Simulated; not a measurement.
# O3SrCu, r2SCANh: a self-consistent calculation at fixed positions

Program: an electronic-structure code (development build), plane waves with its own PAW datasets. The cell is a crystal's, with a point defect. It was generated, and needn't be a real material.

## Input

Lengths are in Å, energies in eV and positions fractional. Keys for the starting density, mixing and convergence are left out.

```yaml
crystal:
  lattice:
    - [0.043222, 0.01049, 3.569353]
    - [-0.005045, -3.983729, -0.011725]
    - [6.501807, 1.994811, -1.700368]
  atoms:
    - { symbol: O, position: [0.963508, 0.045681, 0.994044] }
    - { symbol: Sr, position: [0.631637, 0.111828, 0.328576] }
    - { symbol: Cu, position: [0.962374, 0.498712, 0.989249], spin: 1.0 }
    - { symbol: O, position: [0.207423, 0.671656, 0.332265] }
    - { symbol: O, position: [0.865835, 0.386866, 0.682003] }
kpoints:
  mp_grid: { grid: [5, 5, 3], shift: [0, 0, 0] }
magnetization:
  spin_polarized: true
scf:
  occupations: { method: gaussian, width: 0.0296 }
hamiltonian:
  pseudopotentials: { kind: paw }
  xc: r2scanh
basis:
  ecutwfc: 500
```

## Result

- Free energy: -11886.9894 eV per cell, -2377.3979 eV per atom (its zero depends on the PAW datasets)
- Energy extrapolated to zero smearing: -11886.9894 eV per cell
- Valence electrons: 47
- k-points at the start of the run: 38
- Spin: collinear
- Total spin moment of the cell: about 3.0 μB

Electrons near each atom are the smooth valence density's integral over a sphere (radii in Å: O 0.95, Sr 1.40, Cu 1.40). The spheres may overlap, only waves up to 11 Å⁻¹ are summed, and the values aren't ionic charges. The spin moments are the program's own, from other spheres that don't overlap.

| Atom | Electrons | Spin moment, μB |
|---|---|---|
| O 1 | 5.48 | 0.73 |
| Sr 2 | 8.10 | 0.00 |
| Cu 3 | 18.65 | 0.67 |
| O 4 | 5.54 | 0.41 |
| O 5 | 5.38 | 0.99 |

Long-wave Fourier components of the smooth valence density, as its integral over the cell times exp(-iG·r), in electrons:

| h k l | d, Å | Re | Im |
|---|---|---|---|
| 0 0 1 | 6.519 | 14.2 | -5.54 |
| 0 1 -1 | 3.812 | -13.8 | 5.52 |
| 0 1 0 | 3.807 | -12.7 | -4.09 |
| 1 0 0 | 3.463 | 20.3 | 7.38 |
| 1 0 -1 | 3.421 | 23.2 | -2.44 |
| 0 0 2 | 3.260 | 11.1 | 7.25 |
| 0 1 -2 | 2.940 | -5.65 | -1.90 |
| 0 1 1 | 2.933 | -5.71 | -5.80 |
| 1 0 1 | 2.791 | 13.4 | 8.56 |
| 1 0 -2 | 2.726 | 13.8 | 3.92 |
| 1 -1 0 | 2.666 | -22.0 | -0.24 |
| 1 1 -1 | 2.650 | -20.3 | -1.94 |
| 1 -1 1 | 2.485 | -2.61 | 0.63 |
| 1 1 0 | 2.469 | -6.35 | -0.79 |

This state isn't known to be the ground state.
